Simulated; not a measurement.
# S4, PBE: a self-consistent calculation at fixed positions

Program: an electronic-structure code (development build), plane waves with its own PAW datasets. The cell is a known structure type with other elements put in, then strained and with its atoms displaced. It was generated, and needn't be a real material.

## Input

Lengths are in Å, energies in eV and positions fractional. Keys for the starting density, mixing and convergence are left out.

```yaml
crystal:
  lattice:
    - [1.543318, 2.692895, 0.029005]
    - [-1.590096, 2.719902, 0.054418]
    - [-0.082294, 0.155972, 10.41437]
  atoms:
    - { symbol: S, position: [0.030984, 0.878103, 0.00781] }
    - { symbol: S, position: [0.996983, 0.04277, 0.471931] }
    - { symbol: S, position: [0.197792, 0.354073, 0.773974] }
    - { symbol: S, position: [0.717616, 0.595708, 0.242955] }
kpoints:
  mp_grid: { grid: [7, 7, 2], shift: [0.0, 0.0, 0.5] }
magnetization:
  spin_polarized: false
scf:
  occupations: { method: fermi_dirac }
  lower_state_search: "off"
hamiltonian:
  pseudopotentials: { kind: paw }
  xc: pbe
basis:
  ecutwfc: 420
```

## Result

- Free energy: -3602.3535 eV per cell, -900.5884 eV per atom (its zero depends on the PAW datasets)
- Energy extrapolated to zero smearing: -3602.2724 eV per cell
- Valence electrons: 24
- k-points at the start of the run: 49
- Spin: not polarised

Electrons near each atom are the smooth valence density's integral over a sphere (radii in Å: S 1.32). The spheres may overlap, only waves up to 11 Å⁻¹ are summed, and the values aren't ionic charges.

| Atom | Electrons |
|---|---|
| S 1 | 4.76 |
| S 2 | 4.76 |
| S 3 | 4.75 |
| S 4 | 4.77 |

Long-wave Fourier components of the smooth valence density, as its integral over the cell times exp(-iG·r), in electrons:

| h k l | d, Å | Re | Im |
|---|---|---|---|
| 0 0 1 | 10.410 | 1.16 | -1.30 |
| 0 0 2 | 5.205 | -0.08 | 2.03 |
| 0 0 3 | 3.470 | -1.36 | -1.71 |
| 0 1 0 | 2.731 | 0.50 | 0.37 |
| 1 1 0 | 2.705 | 0.94 | -0.60 |
| 1 0 0 | 2.691 | 4.17 | -0.29 |
| 0 1 1 | 2.661 | 1.88 | 1.65 |
| 1 1 1 | 2.638 | -2.88 | 0.04 |
| 0 1 -1 | 2.623 | -3.18 | 1.58 |
| 1 0 1 | 2.607 | 3.54 | -0.04 |
| 1 0 -1 | 2.605 | -3.44 | -1.12 |
| 0 0 4 | 2.602 | 6.53 | 0.12 |
| 1 1 -1 | 2.599 | 1.77 | 2.87 |
| 0 1 2 | 2.448 | 5.43 | 1.27 |

This state isn't known to be the ground state.
